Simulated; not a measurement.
# Zr2Ir2, r2SCAN: a self-consistent calculation at fixed positions

Program: an electronic-structure code (development build), plane waves with its own PAW datasets. The cell is strained, with displaced atoms. It was generated, and needn't be a real material.

## Input

Lengths are in Å, energies in eV and positions fractional. Keys for the starting density, mixing and convergence are left out.

```yaml
crystal:
  lattice:
    - [3.340856, 0.073622, -3.242556]
    - [0.029246, 3.297566, -0.044376]
    - [3.128706, -0.015129, 3.030406]
  atoms:
    - { symbol: Zr, position: [0.984343, 0.509436, 0.476625] }
    - { symbol: Zr, position: [0.487407, 0.471842, 0.001374] }
    - { symbol: Ir, position: [0.017135, 0.985651, 0.985982] }
    - { symbol: Ir, position: [0.497412, 0.995932, 0.485766] }
kpoints:
  mp_grid: { grid: [4, 6, 4], shift: [0.0, 0.5, 0.5] }
magnetization:
  spin_polarized: false
scf:
  occupations: { method: fermi_dirac }
  lower_state_search: "off"
hamiltonian:
  pseudopotentials: { kind: paw }
  xc: r2scan
basis:
  ecutwfc: 500
```

## Result

- Free energy: -32290.4761 eV per cell, -8072.6190 eV per atom (its zero depends on the PAW datasets)
- Energy extrapolated to zero smearing: -32290.4061 eV per cell
- Valence electrons: 58
- k-points at the start of the run: 48
- Spin: not polarised

Electrons near each atom are the smooth valence density's integral over a sphere (radii in Å: Zr 1.40, Ir 1.40). The spheres may overlap, only waves up to 11 Å⁻¹ are summed, and the values aren't ionic charges.

| Atom | Electrons |
|---|---|
| Zr 1 | 10.29 |
| Zr 2 | 10.31 |
| Ir 3 | 16.24 |
| Ir 4 | 16.24 |

Long-wave Fourier components of the smooth valence density, as the integral over the cell of the density times exp(-iG·r), in electrons:

| h k l | d, Å | Re | Im |
|---|---|---|---|
| 1 0 0 | 4.652 | -0.09 | -1.51 |
| 0 0 1 | 4.354 | 0.09 | -1.32 |
| 0 1 0 | 3.296 | 8.74 | 0.50 |
| 1 0 1 | 3.229 | 8.74 | -1.12 |
| 1 0 -1 | 3.131 | 8.27 | -3.08 |
| 1 1 0 | 2.731 | -0.16 | 0.63 |
| 1 -1 0 | 2.650 | -0.12 | -2.93 |
| 0 1 -1 | 2.637 | 0.00 | -1.37 |
| 0 1 1 | 2.619 | -0.03 | 0.14 |
| 1 1 1 | 2.326 | 22.5 | 3.24 |
| 2 0 0 | 2.326 | 22.6 | 0.12 |
| 1 1 -1 | 2.301 | 22.3 | -0.48 |
| 1 -1 1 | 2.288 | 21.9 | 0.56 |
| 1 -1 -1 | 2.240 | 21.2 | -2.93 |

This state isn't known to be the ground state.
